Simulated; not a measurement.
# Sb4As2Se4, r2SCANh: a self-consistent calculation at fixed positions

Program: an electronic-structure code (development build), plane waves with its own PAW datasets. The cell is a known structure type with other elements put in, at an estimated volume. It was generated, and needn't be a real material.

## Input

Lengths are in Å, energies in eV and positions fractional. Keys for the starting density, mixing and convergence are left out.

```yaml
crystal:
  lattice:
    - [0.0, 4.021958, 0.0]
    - [5.460476, -2.010979, 0.0]
    - [-0.04791, 2.010979, -11.476284]
  atoms:
    - { symbol: Sb, position: [0.9548, 0.7341, 0.8245] }
    - { symbol: Sb, position: [0.0452, 0.2659, 0.1755] }
    - { symbol: Sb, position: [0.8119, 0.2259, 0.6021] }
    - { symbol: Sb, position: [0.1881, 0.7741, 0.3979] }
    - { symbol: As, position: [0.3942, 0.7728, 0.9844] }
    - { symbol: As, position: [0.6058, 0.2272, 0.0156] }
    - { symbol: Se, position: [0.2114, 0.1852, 0.7624] }
    - { symbol: Se, position: [0.7886, 0.8148, 0.2376] }
    - { symbol: Se, position: [0.5937, 0.779, 0.5916] }
    - { symbol: Se, position: [0.4063, 0.221, 0.4084] }
kpoints:
  mp_grid: { grid: [3, 2, 1], shift: [0, 0, 0] }
magnetization:
  spin_polarized: false
scf:
  occupations: { method: fermi_dirac }
hamiltonian:
  pseudopotentials: { kind: paw }
  xc: r2scanh
basis:
  ecutwfc: 500
```

## Result

The hybrid ran on the mesh above. Its free energy and density were then corrected to a 5×4×2 mesh, by adding the change that an r2SCAN run showed between the two meshes.

- Free energy: -57637.4023 eV per cell, -5763.7402 eV per atom (its zero depends on the PAW datasets)
- Valence electrons: 154
- k-points at the start of the run: 4
- Spin: not polarised

Electrons near each atom are the smooth valence density's integral over a sphere (radii in Å: Sb 1.40, As 1.40, Se 1.40). The spheres may overlap, only waves up to 11 Å⁻¹ are summed, and the values aren't ionic charges.

| Atom | Electrons |
|---|---|
| Sb 1 | 13.02 |
| Sb 2 | 13.02 |
| Sb 3 | 13.01 |
| Sb 4 | 13.01 |
| As 5 | 13.95 |
| As 6 | 13.95 |
| Se 7 | 15.08 |
| Se 8 | 15.08 |
| Se 9 | 15.12 |
| Se 10 | 15.12 |

Long-wave Fourier components of the smooth valence density, as its integral over the cell times exp(-iG·r), in electrons:

| h k l | d, Å | Re | Im |
|---|---|---|---|
| 0 0 1 | 11.476 | -4.73 | 0.00 |
| 0 0 2 | 5.738 | 1.66 | 0.00 |
| 0 1 0 | 5.460 | 21.1 | 0.00 |
| 0 1 -1 | 4.939 | -4.42 | 0.00 |
| 0 1 1 | 4.923 | -2.92 | 0.00 |
| 0 1 -2 | 3.964 | 12.9 | 0.00 |
| 0 1 2 | 3.947 | -17.8 | 0.00 |
| 0 0 3 | 3.825 | 6.64 | 0.00 |
| 1 0 0 | 3.725 | -4.74 | 0.00 |
| 1 -1 1 | 3.725 | -4.74 | 0.00 |
| 1 0 1 | 3.723 | 3.60 | 0.00 |
| 1 -1 0 | 3.723 | 3.60 | 0.00 |
| 1 0 -1 | 3.387 | 0.95 | 0.00 |
| 1 -1 2 | 3.387 | 0.95 | 0.00 |

This state isn't known to be the ground state.
